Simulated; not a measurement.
# LaTl3, a composed functional: a self-consistent calculation at fixed positions

Program: an electronic-structure code (development build), plane waves with its own PAW datasets. The cell is a known structure type with other elements put in, at an estimated volume. It was generated, and needn't be a real material.

## Input

Lengths are in Å, energies in eV and positions fractional. Keys for the starting density, mixing and convergence are left out.

```yaml
crystal:
  lattice:
    - [4.838696, 0.0, 0.0]
    - [0.0, 4.838696, 0.0]
    - [0.0, 0.0, 4.838696]
  atoms:
    - { symbol: La, position: [0.0, 0.0, 0.0] }
    - { symbol: Tl, position: [0.0, 0.5, 0.5] }
    - { symbol: Tl, position: [0.5, 0.0, 0.5] }
    - { symbol: Tl, position: [0.5, 0.5, 0.0] }
kpoints:
  mp_grid: { grid: [4, 4, 4], shift: [0.0, 0.0, 0.0] }
magnetization:
  spin_polarized: false
scf:
  occupations: { method: fermi_dirac }
  lower_state_search: "off"
hamiltonian:
  pseudopotentials: { kind: paw }
  xc:
    exchange: { pbe: { weight: 1.0, kappa: 1.063, mu: 0.1222 } }
    correlation: pbe
basis:
  ecutwfc: 420
```

## Result

- Free energy: -39991.3496 eV per cell, -9997.8374 eV per atom (its zero depends on the PAW datasets)
- Energy extrapolated to zero smearing: -39991.3133 eV per cell
- Valence electrons: 50
- k-points at the start of the run: 10
- Spin: not polarised

Electrons near each atom are the smooth valence density's integral over a sphere (radii in Å: La 1.40, Tl 1.40). The spheres may overlap, only waves up to 11 Å⁻¹ are summed, and the values aren't ionic charges.

| Atom | Electrons |
|---|---|
| La 1 | 8.19 |
| Tl 2 | 11.30 |
| Tl 3 | 11.30 |
| Tl 4 | 11.30 |

Long-wave Fourier components of the smooth valence density, as its integral over the cell times exp(-iG·r), in electrons:

| h k l | d, Å | Re | Im |
|---|---|---|---|
| 0 0 1 | 4.839 | -2.84 | 0.00 |
| 0 1 0 | 4.839 | -2.84 | 0.00 |
| 1 0 0 | 4.839 | -2.84 | 0.00 |
| 0 1 1 | 3.421 | -3.07 | 0.00 |
| 0 1 -1 | 3.421 | -3.07 | 0.00 |
| 1 0 1 | 3.421 | -3.07 | 0.00 |
| 1 0 -1 | 3.421 | -3.07 | 0.00 |
| 1 1 0 | 3.421 | -3.07 | 0.00 |
| 1 -1 0 | 3.421 | -3.07 | 0.00 |
| 1 1 1 | 2.794 | 22.4 | 0.00 |
| 1 1 -1 | 2.794 | 22.4 | 0.00 |
| 1 -1 1 | 2.794 | 22.4 | 0.00 |
| 1 -1 -1 | 2.794 | 22.4 | 0.00 |
| 0 0 2 | 2.419 | 18.2 | 0.00 |

This state isn't known to be the ground state.
